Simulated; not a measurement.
# Ti2S6Ba2, LDA: a self-consistent calculation at fixed positions

Program: an electronic-structure code (development build), plane waves with its own PAW datasets. The cell is strained, with displaced atoms. It was generated, and needn't be a real material.

## Input

Lengths are in Å, energies in eV and positions fractional. Keys for the starting density, mixing and convergence are left out.

```yaml
crystal:
  lattice:
    - [6.835652, -0.004753, -0.031804]
    - [-3.421942, 6.132606, 0.065223]
    - [-0.027294, 0.048876, 5.906428]
  atoms:
    - { symbol: Ti, position: [0.999499, 0.013948, 0.987178] }
    - { symbol: Ti, position: [0.991559, 0.993775, 0.498104] }
    - { symbol: S, position: [0.161887, 0.324564, 0.258635] }
    - { symbol: S, position: [0.833709, 0.166354, 0.759616] }
    - { symbol: S, position: [0.660671, 0.83343, 0.242878] }
    - { symbol: S, position: [0.839103, 0.674116, 0.740588] }
    - { symbol: S, position: [0.168971, 0.839145, 0.236031] }
    - { symbol: S, position: [0.338198, 0.166445, 0.744345] }
    - { symbol: Ba, position: [0.337944, 0.656024, 0.748081] }
    - { symbol: Ba, position: [0.671796, 0.347359, 0.250457] }
kpoints:
  mp_grid: { grid: [3, 3, 3], shift: [0.5, 0.0, 0.0] }
magnetization:
  spin_polarized: false
scf:
  occupations: { method: fermi_dirac, width: 0.1361 }
  lower_state_search: "off"
hamiltonian:
  pseudopotentials: { kind: paw }
  xc: lda
basis:
  ecutwfc: 420
```

## Result

- Free energy: -21693.5909 eV per cell, -2169.3591 eV per atom (its zero depends on the PAW datasets)
- Energy extrapolated to zero smearing: -21693.4953 eV per cell
- Valence electrons: 80
- k-points at the start of the run: 14
- Spin: not polarised

Electrons near each atom are the smooth valence density's integral over a sphere (radii in Å: Ti 1.40, S 1.32, Ba 1.40). The spheres may overlap, only waves up to 11 Å⁻¹ are summed, and the values aren't ionic charges.

| Atom | Electrons |
|---|---|
| Ti 1 | 11.02 |
| Ti 2 | 10.97 |
| S 3 | 5.28 |
| S 4 | 5.32 |
| S 5 | 5.26 |
| S 6 | 5.28 |
| S 7 | 5.24 |
| S 8 | 5.26 |
| Ba 9 | 7.26 |
| Ba 10 | 7.26 |

Long-wave Fourier components of the smooth valence density, as the integral over the cell of the density times exp(-iG·r), in electrons:

| h k l | d, Å | Re | Im |
|---|---|---|---|
| 0 1 0 | 6.130 | 18.0 | -0.50 |
| 1 -1 0 | 5.973 | 19.2 | 1.11 |
| 1 0 0 | 5.967 | 18.2 | 0.69 |
| 0 0 1 | 5.906 | 0.08 | 0.67 |
| 0 1 1 | 4.288 | -1.73 | -0.26 |
| 1 -1 -1 | 4.234 | 2.35 | 0.11 |
| 0 1 -1 | 4.219 | 2.77 | -1.40 |
| 1 0 -1 | 4.198 | -2.38 | -0.67 |
| 1 0 1 | 4.197 | 2.51 | 0.18 |
| 1 -1 1 | 4.166 | -3.38 | 1.60 |
| 1 -2 0 | 3.509 | 17.9 | 1.08 |
| 1 1 0 | 3.506 | 18.0 | -0.50 |
| 2 -1 0 | 3.418 | 17.6 | 0.76 |
| 0 2 0 | 3.065 | 3.52 | -0.62 |

This state isn't known to be the ground state.
